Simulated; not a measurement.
# Rb2Nb2O6, a composed functional: a self-consistent calculation at fixed positions

Program: an electronic-structure code (development build), plane waves with its own PAW datasets. The cell is disordered. It was generated, and needn't be a real material.

## Input

Lengths are in Å, energies in eV and positions fractional. Keys for the starting density, mixing and convergence are left out.

```yaml
crystal:
  lattice:
    - [6.786783, -0.108556, -0.100047]
    - [-0.497022, 4.33616, 0.326548]
    - [0.693573, -0.13575, 5.29284]
  atoms:
    - { symbol: Rb, position: [0.339057, 0.412994, 0.456018] }
    - { symbol: Rb, position: [0.092204, 0.87844, 0.074159] }
    - { symbol: Nb, position: [0.609018, 0.621986, 0.931664] }
    - { symbol: Nb, position: [0.733289, 0.159563, 0.605898] }
    - { symbol: O, position: [0.284057, 0.422296, 0.94562] }
    - { symbol: O, position: [0.776887, 0.223374, 0.01686] }
    - { symbol: O, position: [0.782474, 0.479789, 0.243661] }
    - { symbol: O, position: [0.490705, 0.989101, 0.192699] }
    - { symbol: O, position: [0.841097, 0.672369, 0.562244] }
    - { symbol: O, position: [0.722727, 0.929509, 0.233594] }
kpoints:
  mp_grid: { grid: [3, 4, 4], shift: [0.0, 0.0, 0.0] }
magnetization:
  spin_polarized: false
scf:
  occupations: { method: fermi_dirac }
  lower_state_search: "off"
hamiltonian:
  pseudopotentials: { kind: paw }
  xc: { exchange: r2scan, correlation: pbesol }
basis:
  ecutwfc: 500
```

## Result

- Free energy: -19118.0746 eV per cell, -1911.8075 eV per atom (its zero depends on the PAW datasets)
- Energy extrapolated to zero smearing: -19117.9945 eV per cell
- Valence electrons: 80
- k-points at the start of the run: 26
- Spin: not polarised

Electrons near each atom are the smooth valence density's integral over a sphere (radii in Å: Rb 1.40, Nb 1.40, O 0.95). The spheres may overlap, only waves up to 11 Å⁻¹ are summed, and the values aren't ionic charges.

| Atom | Electrons |
|---|---|
| Rb 1 | 7.58 |
| Rb 2 | 7.58 |
| Nb 3 | 11.12 |
| Nb 4 | 11.15 |
| O 5 | 5.59 |
| O 6 | 5.63 |
| O 7 | 5.56 |
| O 8 | 5.54 |
| O 9 | 5.58 |
| O 10 | 5.61 |

Long-wave Fourier components of the smooth valence density, as the integral over the cell of the density times exp(-iG·r), in electrons:

| h k l | d, Å | Re | Im |
|---|---|---|---|
| 1 0 0 | 6.681 | -10.2 | 23.0 |
| 0 0 1 | 5.297 | 9.25 | -6.83 |
| 1 0 1 | 4.420 | -3.37 | -3.29 |
| 0 1 0 | 4.334 | -4.14 | -1.40 |
| 1 0 -1 | 3.926 | -2.71 | -3.77 |
| 1 -1 0 | 3.884 | 2.70 | 2.81 |
| 0 1 1 | 3.439 | 2.69 | -1.74 |
| 1 1 0 | 3.430 | 2.34 | 6.77 |
| 2 0 0 | 3.340 | -20.6 | -0.10 |
| 0 1 -1 | 3.275 | -3.27 | 10.6 |
| 1 -1 1 | 3.171 | 0.30 | 5.28 |
| 1 -1 -1 | 3.094 | 6.30 | -3.03 |
| 1 1 1 | 3.023 | 4.26 | -3.01 |
| 2 0 1 | 2.994 | 6.23 | -13.8 |

This state isn't known to be the ground state.
